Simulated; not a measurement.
# O3VHo, PBE +U: a self-consistent calculation at fixed positions

Program: an electronic-structure code (development build), plane waves with its own PAW datasets. The cell is a known structure type with other elements put in, at an estimated volume. It was generated, and needn't be a real material.

## Input

Lengths are in Å, energies in eV and positions fractional. Keys for the starting density, mixing and convergence are left out.

```yaml
crystal:
  lattice:
    - [3.80628508, 0.0, 0.0]
    - [0.0, 3.80628508, 0.0]
    - [0.0, 0.0, 3.80628508]
  atoms:
    - { symbol: O, position: [0.5, 0.5, 0.0] }
    - { symbol: O, position: [0.0, 0.5, 0.5] }
    - { symbol: O, position: [0.5, 0.0, 0.5] }
    - { symbol: V, position: [0.5, 0.5, 0.5] }
    - { symbol: Ho, position: [0.0, 0.0, 0.0] }
kpoints:
  mp_grid: { grid: [5, 5, 5], shift: [0.0, 0.0, 0.0] }
magnetization:
  spin_polarized: true
scf:
  occupations: { method: fermi_dirac }
hamiltonian:
  pseudopotentials: { kind: paw }
  xc: pbe
  hubbard:
    projectors: atomic
    sites:
      - { species: Ho, l: f, u_eff: 6.95 }
      - { species: V, l: d, u_eff: 4.62 }
basis:
  ecutwfc: 420
```

## Result

- Free energy: -15934.5090 eV per cell, -3186.9018 eV per atom (its zero depends on the PAW datasets)
- Energy extrapolated to zero smearing: -15934.4700 eV per cell
- Valence electrons: 52
- k-points at the start of the run: 63 (the crystal's symmetry wasn't imposed)
- Spin: collinear
- Total spin moment of the cell: about 5.6 μB

Electrons near each atom are the smooth valence density's integral over a sphere (radii in Å: O 0.95, V 1.40, Ho 1.40). The spheres may overlap, only waves up to 11 Å⁻¹ are summed, and the values aren't ionic charges. The spin moments are the program's own, from other spheres that don't overlap.

| Atom | Electrons | Spin moment, μB |
|---|---|---|
| O 1 | 5.79 | -0.02 |
| O 2 | 5.79 | -0.02 |
| O 3 | 5.79 | -0.02 |
| V 4 | 13.81 | 1.34 |
| Ho 5 | 18.60 | 3.83 |

Long-wave Fourier components of the smooth valence density, as the integral over the cell of the density times exp(-iG·r), in electrons:

| h k l | d, Å | Re | Im |
|---|---|---|---|
| 0 0 1 | 3.806 | 0.74 | 0.00 |
| 0 1 0 | 3.806 | 0.74 | 0.00 |
| 1 0 0 | 3.806 | 0.74 | 0.00 |
| 0 1 1 | 2.691 | 15.9 | 0.00 |
| 0 1 -1 | 2.691 | 15.8 | 0.00 |
| 1 0 1 | 2.691 | 15.8 | 0.00 |
| 1 0 -1 | 2.691 | 15.9 | 0.00 |
| 1 1 0 | 2.691 | 15.8 | 0.00 |
| 1 -1 0 | 2.691 | 15.9 | 0.00 |
| 1 1 1 | 2.198 | 14.4 | 0.00 |
| 1 1 -1 | 2.198 | 14.4 | 0.00 |
| 1 -1 1 | 2.198 | 14.4 | 0.00 |
| 1 -1 -1 | 2.198 | 14.3 | 0.00 |
| 0 0 2 | 1.903 | 22.6 | 0.00 |

This state isn't known to be the ground state. An open f shell has many self-consistent states, and a run often ends in a higher one.
